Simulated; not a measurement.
# AgCrSe2, a composed functional: a self-consistent calculation at fixed positions

Program: an electronic-structure code (development build), plane waves with its own PAW datasets. The cell is strained, with displaced atoms. It was generated, and needn't be a real material.

## Input

Lengths are in Å, energies in eV and positions fractional. Keys for the starting density, mixing and convergence are left out.

```yaml
crystal:
  lattice:
    - [1.924134, 3.230983, -0.034592]
    - [-1.881105, 3.20614, -0.037855]
    - [-1.889252, 0.980987, 7.186265]
  atoms:
    - { symbol: Ag, position: [0.09411, 0.688121, 0.452947] }
    - { symbol: Cr, position: [0.021338, 0.99783, 0.993968] }
    - { symbol: Se, position: [0.302301, 0.426064, 0.823583] }
    - { symbol: Se, position: [0.716253, 0.489099, 0.208974] }
kpoints:
  mp_grid: { grid: [6, 6, 3], shift: [0.0, 0.0, 0.0] }
magnetization:
  spin_polarized: false
scf:
  occupations: { method: fermi_dirac }
  lower_state_search: "off"
hamiltonian:
  pseudopotentials: { kind: paw }
  xc: { exchange: r2scan, correlation: pbesol }
basis:
  ecutwfc: 500
```

## Result

- Free energy: -21967.0104 eV per cell, -5491.7526 eV per atom (its zero depends on the PAW datasets)
- Energy extrapolated to zero smearing: -21966.8970 eV per cell
- Valence electrons: 65
- k-points at the start of the run: 56
- Spin: not polarised

Electrons near each atom are the smooth valence density's integral over a sphere (radii in Å: Ag 1.40, Cr 1.40, Se 1.40). The spheres may overlap, only waves up to 11 Å⁻¹ are summed, and the values aren't ionic charges.

| Atom | Electrons |
|---|---|
| Ag 1 | 17.91 |
| Cr 2 | 13.20 |
| Se 3 | 15.19 |
| Se 4 | 15.13 |

Long-wave Fourier components of the smooth valence density, as its integral over the cell times exp(-iG·r), in electrons:

| h k l | d, Å | Re | Im |
|---|---|---|---|
| 0 0 1 | 7.199 | 6.47 | -5.67 |
| 0 0 2 | 3.599 | 4.23 | 12.4 |
| 1 0 0 | 3.252 | 14.7 | -8.40 |
| 0 1 1 | 3.214 | 14.5 | -10.4 |
| 1 1 0 | 3.193 | 13.9 | 12.1 |
| 1 0 -1 | 3.160 | -21.2 | 7.49 |
| 0 1 0 | 3.129 | -16.5 | 6.37 |
| 1 1 1 | 3.065 | -9.33 | -15.7 |
| 1 0 1 | 2.800 | 13.8 | -0.04 |
| 1 1 -1 | 2.792 | 22.0 | -5.91 |
| 0 1 2 | 2.773 | 16.7 | 8.53 |
| 1 0 -2 | 2.632 | 4.11 | -13.6 |
| 0 1 -1 | 2.617 | -0.25 | -15.3 |
| 1 1 2 | 2.553 | -9.75 | 9.86 |

This state isn't known to be the ground state.
